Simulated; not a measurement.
# YbTe, a composed functional: a self-consistent calculation at fixed positions

Program: an electronic-structure code (development build), plane waves with its own PAW datasets. The cell matches entry 9008775 of the Crystallography Open Database, at 1.002 times its volume per atom.

## Input

Lengths are in Å, energies in eV and positions fractional. Keys for the starting density, mixing and convergence are left out.

```yaml
crystal:
  lattice:
    - [0.0, 3.1781326, 3.1781326]
    - [3.1781326, 0.0, 3.1781326]
    - [3.1781326, 3.1781326, 0.0]
  atoms:
    - { symbol: Yb, position: [0.0, 0.0, 0.0] }
    - { symbol: Te, position: [0.5, 0.5, 0.5] }
kpoints:
  mp_grid: { grid: [5, 5, 5], shift: [0.0, 0.0, 0.0] }
magnetization:
  spin_polarized: false
scf:
  occupations: { method: fermi_dirac, width: 0.0976 }
  lower_state_search: "off"
hamiltonian:
  pseudopotentials: { kind: paw }
  xc: { exchange: rpbe, correlation: lda }
basis:
  ecutwfc: 420
```

## Result

- Free energy: -20940.4147 eV per cell, -10470.2074 eV per atom (its zero depends on the PAW datasets)
- Energy extrapolated to zero smearing: -20940.3943 eV per cell
- Valence electrons: 40
- k-points at the start of the run: 10
- Spin: not polarised

Electrons near each atom are the smooth valence density's integral over a sphere (radii in Å: Yb 1.40, Te 1.40). The spheres may overlap, only waves up to 11 Å⁻¹ are summed, and the values aren't ionic charges.

| Atom | Electrons |
|---|---|
| Yb 1 | 22.04 |
| Te 2 | 14.34 |

Long-wave Fourier components of the smooth valence density, as its integral over the cell times exp(-iG·r), in electrons:

| h k l | d, Å | Re | Im |
|---|---|---|---|
| 0 0 1 | 3.670 | 7.17 | 0.00 |
| 0 1 0 | 3.670 | 7.17 | 0.00 |
| 1 0 0 | 3.670 | 7.17 | 0.00 |
| 1 1 1 | 3.670 | 7.17 | 0.00 |
| 0 1 1 | 3.178 | 27.0 | 0.00 |
| 1 0 1 | 3.178 | 27.0 | 0.00 |
| 1 1 0 | 3.178 | 27.0 | 0.00 |
| 0 1 -1 | 2.247 | 20.4 | 0.00 |
| 1 0 -1 | 2.247 | 20.4 | 0.00 |
| 1 1 2 | 2.247 | 20.4 | 0.00 |
| 1 2 1 | 2.247 | 20.4 | 0.00 |
| 1 -1 0 | 2.247 | 20.4 | 0.00 |
| 2 1 1 | 2.247 | 20.4 | 0.00 |
| 0 1 2 | 1.917 | 5.91 | 0.00 |

This state isn't known to be the ground state.
